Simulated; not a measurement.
# In4Ge2Os2N, r2SCAN: a self-consistent calculation at fixed positions

Program: an electronic-structure code (development build), plane waves with its own PAW datasets. The cell is a crystal's, with a point defect. It was generated, and needn't be a real material.

## Input

Lengths are in Å, energies in eV and positions fractional. Keys for the starting density, mixing and convergence are left out.

```yaml
crystal:
  lattice:
    - [6.448513, -0.004813, -0.000372]
    - [-0.002795, 3.741938, -0.000508]
    - [-2.680156, 0.000937, 7.832223]
  atoms:
    - { symbol: In, position: [0.794392, 0.251257, 0.04008] }
    - { symbol: In, position: [0.203957, 0.752114, 0.959831] }
    - { symbol: In, position: [0.811744, 0.24615, 0.620851] }
    - { symbol: In, position: [0.195601, 0.751269, 0.384203] }
    - { symbol: Ge, position: [0.339196, 0.256374, 0.705481] }
    - { symbol: Ge, position: [0.656263, 0.753644, 0.293008] }
    - { symbol: Os, position: [0.461153, 0.244709, 0.247661] }
    - { symbol: Os, position: [0.53811, 0.752213, 0.754932] }
    - { symbol: "N", position: [0.824414, 0.757827, 0.824808] }
kpoints:
  mp_grid: { grid: [3, 5, 3], shift: [0.0, 0.0, 0.0] }
magnetization:
  spin_polarized: false
scf:
  occupations: { method: gaussian, width: 0.1774 }
  lower_state_search: "off"
hamiltonian:
  pseudopotentials: { kind: paw }
  xc: r2scan
basis:
  ecutwfc: 500
```

## Result

- Free energy: -54227.4946 eV per cell, -6025.2772 eV per atom (its zero depends on the PAW datasets)
- Energy extrapolated to zero smearing: -54227.4617 eV per cell
- Valence electrons: 117
- k-points at the start of the run: 23
- Spin: not polarised

Electrons near each atom are the smooth valence density's integral over a sphere (radii in Å: In 1.40, Ge 1.40, Os 1.40, N 1.02). The spheres may overlap, only waves up to 11 Å⁻¹ are summed, and the values aren't ionic charges.

| Atom | Electrons |
|---|---|
| In 1 | 11.34 |
| In 2 | 11.32 |
| In 3 | 11.36 |
| In 4 | 11.32 |
| Ge 5 | 13.53 |
| Ge 6 | 13.53 |
| Os 7 | 15.05 |
| Os 8 | 15.69 |
| N 9 | 5.04 |

Long-wave Fourier components of the smooth valence density, as its integral over the cell times exp(-iG·r), in electrons:

| h k l | d, Å | Re | Im |
|---|---|---|---|
| 0 0 1 | 7.832 | 1.14 | 4.36 |
| 1 0 0 | 6.101 | -24.4 | 3.56 |
| 1 0 -1 | 5.811 | 2.72 | -0.18 |
| 1 0 1 | 4.199 | 5.77 | 4.47 |
| 1 0 -2 | 3.923 | 23.4 | -3.14 |
| 0 0 2 | 3.916 | -26.2 | 3.33 |
| 0 1 0 | 3.742 | 0.86 | 3.73 |
| 0 1 -1 | 3.377 | -3.14 | 2.30 |
| 0 1 1 | 3.376 | 3.12 | 1.22 |
| 2 0 -1 | 3.216 | 13.7 | 2.83 |
| 1 -1 0 | 3.192 | -5.79 | -0.47 |
| 1 1 0 | 3.188 | 5.40 | 1.64 |
| 1 -1 -1 | 3.148 | 3.29 | -4.57 |
| 1 1 -1 | 3.144 | -2.30 | 2.67 |

This state isn't known to be the ground state.
